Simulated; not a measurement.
# Se4In4Br4, r2SCAN: a self-consistent calculation at fixed positions

Program: an electronic-structure code (development build), plane waves with its own PAW datasets. The cell is a known structure type with other elements put in, then strained and with its atoms displaced. It was generated, and needn't be a real material.

## Input

Lengths are in Å, energies in eV and positions fractional. Keys for the starting density, mixing and convergence are left out.

```yaml
crystal:
  lattice:
    - [6.952146, 0.006607, -0.055945]
    - [0.006811, 7.306356, -0.046395]
    - [3.238601, -0.042137, 7.071044]
  atoms:
    - { symbol: Se, position: [0.76936, 0.133589, 0.441649] }
    - { symbol: Se, position: [0.773837, 0.647052, 0.06362] }
    - { symbol: Se, position: [0.242167, 0.874661, 0.567843] }
    - { symbol: Se, position: [0.26663, 0.37342, 0.928302] }
    - { symbol: In, position: [0.859106, 0.258527, 0.114633] }
    - { symbol: In, position: [0.658949, 0.786912, 0.353551] }
    - { symbol: In, position: [0.142899, 0.705919, 0.889011] }
    - { symbol: In, position: [0.372433, 0.19035, 0.634342] }
    - { symbol: Br, position: [0.749796, 0.101982, 0.907776] }
    - { symbol: Br, position: [0.751609, 0.581572, 0.567677] }
    - { symbol: Br, position: [0.220132, 0.869691, 0.093034] }
    - { symbol: Br, position: [0.246662, 0.386199, 0.403198] }
kpoints:
  mp_grid: { grid: [3, 3, 3], shift: [0.0, 0.0, 0.5] }
magnetization:
  spin_polarized: false
scf:
  occupations: { method: cold, width: 0.0338 }
  lower_state_search: "off"
hamiltonian:
  pseudopotentials: { kind: paw }
  xc: r2scan
basis:
  ecutwfc: 500
```

## Result

- Free energy: -55538.8515 eV per cell, -4628.2376 eV per atom (its zero depends on the PAW datasets)
- Energy extrapolated to zero smearing: -55538.8515 eV per cell
- Valence electrons: 144
- k-points at the start of the run: 14
- Spin: not polarised

Electrons near each atom are the smooth valence density's integral over a sphere (radii in Å: Se 1.40, In 1.40, Br 1.40). The spheres may overlap, only waves up to 11 Å⁻¹ are summed, and the values aren't ionic charges.

| Atom | Electrons |
|---|---|
| Se 1 | 15.04 |
| Se 2 | 15.30 |
| Se 3 | 15.02 |
| Se 4 | 15.07 |
| In 5 | 11.45 |
| In 6 | 11.53 |
| In 7 | 11.78 |
| In 8 | 11.47 |
| Br 9 | 6.18 |
| Br 10 | 6.11 |
| Br 11 | 6.31 |
| Br 12 | 6.06 |

Long-wave Fourier components of the smooth valence density, as its integral over the cell times exp(-iG·r), in electrons:

| h k l | d, Å | Re | Im |
|---|---|---|---|
| 0 1 0 | 7.306 | 3.15 | 0.61 |
| 0 0 1 | 7.096 | 2.01 | -0.26 |
| 1 0 0 | 6.344 | 4.58 | 1.13 |
| 1 0 1 | 6.139 | 53.5 | -4.55 |
| 0 1 -1 | 5.123 | -30.1 | 3.27 |
| 0 1 1 | 5.058 | -22.9 | 3.14 |
| 1 1 0 | 4.807 | -3.63 | 5.29 |
| 1 -1 0 | 4.774 | -4.33 | -1.54 |
| 1 -1 1 | 4.710 | 23.8 | -1.31 |
| 1 1 1 | 4.690 | -20.7 | 7.81 |
| 1 0 -1 | 3.988 | -16.6 | 2.29 |
| 1 0 2 | 3.837 | 6.55 | 0.65 |
| 0 2 0 | 3.653 | -31.8 | -4.46 |
| 0 0 2 | 3.548 | 39.0 | 0.16 |

This state isn't known to be the ground state.
